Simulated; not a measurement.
# O6PtPr2Re, PBE: a self-consistent calculation at fixed positions

Program: an electronic-structure code (development build), plane waves with its own PAW datasets. The cell is a known structure type with other elements put in, then strained and with its atoms displaced. It was generated, and needn't be a real material.

## Input

Lengths are in Å, energies in eV and positions fractional. Keys for the starting density, mixing and convergence are left out.

```yaml
crystal:
  lattice:
    - [-0.121077, 3.96893, 4.165121]
    - [3.965864, 0.006693, 4.037351]
    - [4.030177, 3.905473, -0.05762]
  atoms:
    - { symbol: O, position: [0.726881, 0.290348, 0.217218] }
    - { symbol: O, position: [0.255362, 0.717071, 0.281119] }
    - { symbol: O, position: [0.235691, 0.745666, 0.773993] }
    - { symbol: O, position: [0.754296, 0.26655, 0.744793] }
    - { symbol: O, position: [0.215369, 0.257178, 0.737037] }
    - { symbol: O, position: [0.787814, 0.762225, 0.221079] }
    - { symbol: Pt, position: [0.493061, 0.481212, 0.511805] }
    - { symbol: Pr, position: [0.202868, 0.261263, 0.27018] }
    - { symbol: Pr, position: [0.741229, 0.754421, 0.760823] }
    - { symbol: Re, position: [0.032673, 0.977226, 0.009665] }
kpoints:
  mp_grid: { grid: [4, 4, 4], shift: [0.0, 0.5, 0.0] }
magnetization:
  spin_polarized: true
scf:
  occupations: { method: gaussian, width: 0.0355 }
hamiltonian:
  pseudopotentials: { kind: paw }
  xc: pbe
basis:
  ecutwfc: 420
```

## Result

- Free energy: -40665.7996 eV per cell, -4066.5800 eV per atom (its zero depends on the PAW datasets)
- Energy extrapolated to zero smearing: -40665.7916 eV per cell
- Valence electrons: 95
- k-points at the start of the run: 32
- Spin: collinear
- Total spin moment of the cell: about 3.2 μB

Electrons near each atom are the smooth valence density's integral over a sphere (radii in Å: O 0.95, Pt 1.40, Pr 1.40, Re 1.40). The spheres may overlap, only waves up to 11 Å⁻¹ are summed, and the values aren't ionic charges. The spin moments are the program's own, from other spheres that don't overlap.

| Atom | Electrons | Spin moment, μB |
|---|---|---|
| O 1 | 5.68 | -0.03 |
| O 2 | 5.84 | -0.08 |
| O 3 | 5.74 | -0.08 |
| O 4 | 5.71 | -0.04 |
| O 5 | 5.74 | -0.03 |
| O 6 | 5.71 | -0.04 |
| Pt 7 | 17.65 | -0.02 |
| Pr 8 | 10.37 | 2.23 |
| Pr 9 | 10.35 | 2.25 |
| Re 10 | 14.45 | -0.62 |

Long-wave Fourier components of the smooth valence density, as its integral over the cell times exp(-iG·r), in electrons:

| h k l | d, Å | Re | Im |
|---|---|---|---|
| 1 0 0 | 4.781 | 1.04 | -2.53 |
| 0 0 1 | 4.681 | -2.25 | 0.65 |
| 1 1 1 | 4.598 | -1.05 | -2.45 |
| 0 1 0 | 4.589 | -6.39 | -0.04 |
| 1 1 0 | 4.126 | 18.5 | 0.42 |
| 0 1 1 | 4.055 | 18.5 | 5.05 |
| 1 0 1 | 3.933 | 17.6 | -0.52 |
| 1 0 -1 | 2.960 | 20.7 | 3.97 |
| 2 1 1 | 2.871 | 19.8 | 2.63 |
| 1 -1 0 | 2.843 | 19.3 | -1.92 |
| 1 2 1 | 2.829 | 19.4 | 2.61 |
| 0 1 -1 | 2.823 | 19.2 | 3.42 |
| 1 1 2 | 2.804 | 19.5 | 0.36 |
| 2 1 0 | 2.520 | -5.97 | -3.85 |

This state isn't known to be the ground state. An open f shell has many self-consistent states, and a run often ends in a higher one.
